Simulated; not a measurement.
# Ag6Te6, r2SCAN: a self-consistent calculation at fixed positions

Program: an electronic-structure code (development build), plane waves with its own PAW datasets. The cell is a known structure type with other elements put in, at an estimated volume. It was generated, and needn't be a real material.

## Input

Lengths are in Å, energies in eV and positions fractional. Keys for the starting density, mixing and convergence are left out.

```yaml
crystal:
  lattice:
    - [2.060365, 3.568656, 0.0]
    - [-2.060365, 3.568656, 0.0]
    - [0.0, 0.0, 22.36169]
  atoms:
    - { symbol: Ag, position: [0.0, 0.0, 0.1242] }
    - { symbol: Ag, position: [0.0, 0.0, 0.8758] }
    - { symbol: Ag, position: [0.33333, 0.33334, 0.2908] }
    - { symbol: Ag, position: [0.66667, 0.66666, 0.7092] }
    - { symbol: Ag, position: [0.66667, 0.66666, 0.4575] }
    - { symbol: Ag, position: [0.33333, 0.33334, 0.5425] }
    - { symbol: Te, position: [0.33333, 0.33334, 0.0552] }
    - { symbol: Te, position: [0.66667, 0.66666, 0.9448] }
    - { symbol: Te, position: [0.66667, 0.66666, 0.2149] }
    - { symbol: Te, position: [0.33333, 0.33334, 0.7851] }
    - { symbol: Te, position: [0.0, 0.0, 0.3687] }
    - { symbol: Te, position: [0.0, 0.0, 0.6313] }
kpoints:
  mp_grid: { grid: [5, 5, 1], shift: [0.0, 0.0, 0.0] }
magnetization:
  spin_polarized: false
scf:
  occupations: { method: fermi_dirac }
  lower_state_search: "off"
hamiltonian:
  pseudopotentials: { kind: paw }
  xc: r2scan
basis:
  ecutwfc: 500
```

## Result

- Free energy: -87591.3266 eV per cell, -7299.2772 eV per atom (its zero depends on the PAW datasets)
- Energy extrapolated to zero smearing: -87591.2085 eV per cell
- Valence electrons: 210
- k-points at the start of the run: 5
- Spin: not polarised

Electrons near each atom are the smooth valence density's integral over a sphere (radii in Å: Ag 1.40, Te 1.40). The spheres may overlap, only waves up to 11 Å⁻¹ are summed, and the values aren't ionic charges.

| Atom | Electrons |
|---|---|
| Ag 1 | 17.98 |
| Ag 2 | 17.98 |
| Ag 3 | 17.99 |
| Ag 4 | 17.99 |
| Ag 5 | 17.85 |
| Ag 6 | 17.85 |
| Te 7 | 13.98 |
| Te 8 | 13.98 |
| Te 9 | 14.01 |
| Te 10 | 14.01 |
| Te 11 | 14.00 |
| Te 12 | 14.00 |

Long-wave Fourier components of the smooth valence density, as the integral over the cell of the density times exp(-iG·r), in electrons:

| h k l | d, Å | Re | Im |
|---|---|---|---|
| 0 0 1 | 22.362 | -3.92 | 0.00 |
| 0 0 2 | 11.181 | -6.60 | 0.00 |
| 0 0 3 | 7.454 | -4.97 | 0.00 |
| 0 0 4 | 5.590 | -4.55 | 0.00 |
| 0 0 5 | 4.472 | -28.2 | 0.00 |
| 0 0 6 | 3.727 | -13.8 | 0.00 |
| 0 1 1 | 3.524 | 4.87 | 0.00 |
| 0 1 -1 | 3.524 | 15.5 | 0.00 |
| 1 0 1 | 3.524 | 4.87 | 0.00 |
| 1 0 -1 | 3.524 | 15.5 | 0.00 |
| 1 1 1 | 3.524 | 15.5 | 0.00 |
| 1 1 -1 | 3.524 | 4.87 | 0.00 |
| 0 1 2 | 3.400 | -3.97 | 0.00 |
| 0 1 -2 | 3.400 | 4.46 | 0.00 |

This state isn't known to be the ground state.
